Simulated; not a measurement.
# Mg7Tb4, PBE: a self-consistent calculation at fixed positions

Program: an electronic-structure code (development build), plane waves with its own PAW datasets. The cell is a crystal's, with a point defect. It was generated, and needn't be a real material.

## Input

Lengths are in Å, energies in eV and positions fractional. Keys for the starting density, mixing and convergence are left out.

```yaml
crystal:
  lattice:
    - [3.067997, 5.313668, -0.002241]
    - [-3.072252, 5.316125, 0.003772]
    - [-0.009686, 0.001424, 9.91932]
  atoms:
    - { symbol: Mg, position: [0.980276, 0.998111, 0.98752] }
    - { symbol: Mg, position: [0.975218, 0.023288, 0.54951] }
    - { symbol: Mg, position: [0.861568, 0.814919, 0.289933] }
    - { symbol: Mg, position: [0.209602, 0.680529, 0.760283] }
    - { symbol: Mg, position: [0.118868, 0.226991, 0.755153] }
    - { symbol: Mg, position: [0.794044, 0.311888, 0.262388] }
    - { symbol: Mg, position: [0.704055, 0.176528, 0.728554] }
    - { symbol: Tb, position: [0.379961, 0.293385, 0.059868] }
    - { symbol: Tb, position: [0.646668, 0.689389, 0.562217] }
    - { symbol: Tb, position: [0.32552, 0.378625, 0.468123] }
    - { symbol: Tb, position: [0.63986, 0.643459, 0.96236] }
kpoints:
  mp_grid: { grid: [4, 4, 2], shift: [0.0, 0.5, 0.5] }
magnetization:
  spin_polarized: false
scf:
  occupations: { method: fermi_dirac }
  lower_state_search: "off"
hamiltonian:
  pseudopotentials: { kind: paw }
  xc: pbe
basis:
  ecutwfc: 420
```

## Result

- Free energy: -53220.0325 eV per cell, -4838.1848 eV per atom (its zero depends on the PAW datasets)
- Energy extrapolated to zero smearing: -53218.2713 eV per cell
- Valence electrons: 146
- k-points at the start of the run: 16
- Spin: not polarised

Electrons near each atom are the smooth valence density's integral over a sphere (radii in Å: Mg 1.40, Tb 1.40). The spheres may overlap, only waves up to 11 Å⁻¹ are summed, and the values aren't ionic charges.

| Atom | Electrons |
|---|---|
| Mg 1 | 8.92 |
| Mg 2 | 9.10 |
| Mg 3 | 8.86 |
| Mg 4 | 9.01 |
| Mg 5 | 8.99 |
| Mg 6 | 8.87 |
| Mg 7 | 9.11 |
| Tb 8 | 16.81 |
| Tb 9 | 16.82 |
| Tb 10 | 16.82 |
| Tb 11 | 16.81 |

Long-wave Fourier components of the smooth valence density, as its integral over the cell times exp(-iG·r), in electrons:

| h k l | d, Å | Re | Im |
|---|---|---|---|
| 0 0 1 | 9.919 | -3.11 | 14.4 |
| 0 1 0 | 5.319 | -12.3 | -8.83 |
| 1 0 0 | 5.315 | -6.90 | 11.4 |
| 1 1 0 | 5.315 | 5.49 | 8.13 |
| 0 0 2 | 4.960 | 24.1 | -7.20 |
| 0 1 1 | 4.691 | -4.95 | 0.28 |
| 1 0 -1 | 4.688 | -10.8 | -1.80 |
| 1 1 1 | 4.685 | 16.0 | 2.63 |
| 1 1 -1 | 4.684 | -11.9 | -13.0 |
| 0 1 -1 | 4.684 | 9.28 | -7.38 |
| 1 0 1 | 4.682 | 1.08 | 0.75 |
| 0 1 2 | 3.631 | -15.9 | 2.42 |
| 1 0 -2 | 3.629 | -24.9 | -12.5 |
| 1 1 2 | 3.627 | -11.8 | -1.85 |

This state isn't known to be the ground state.
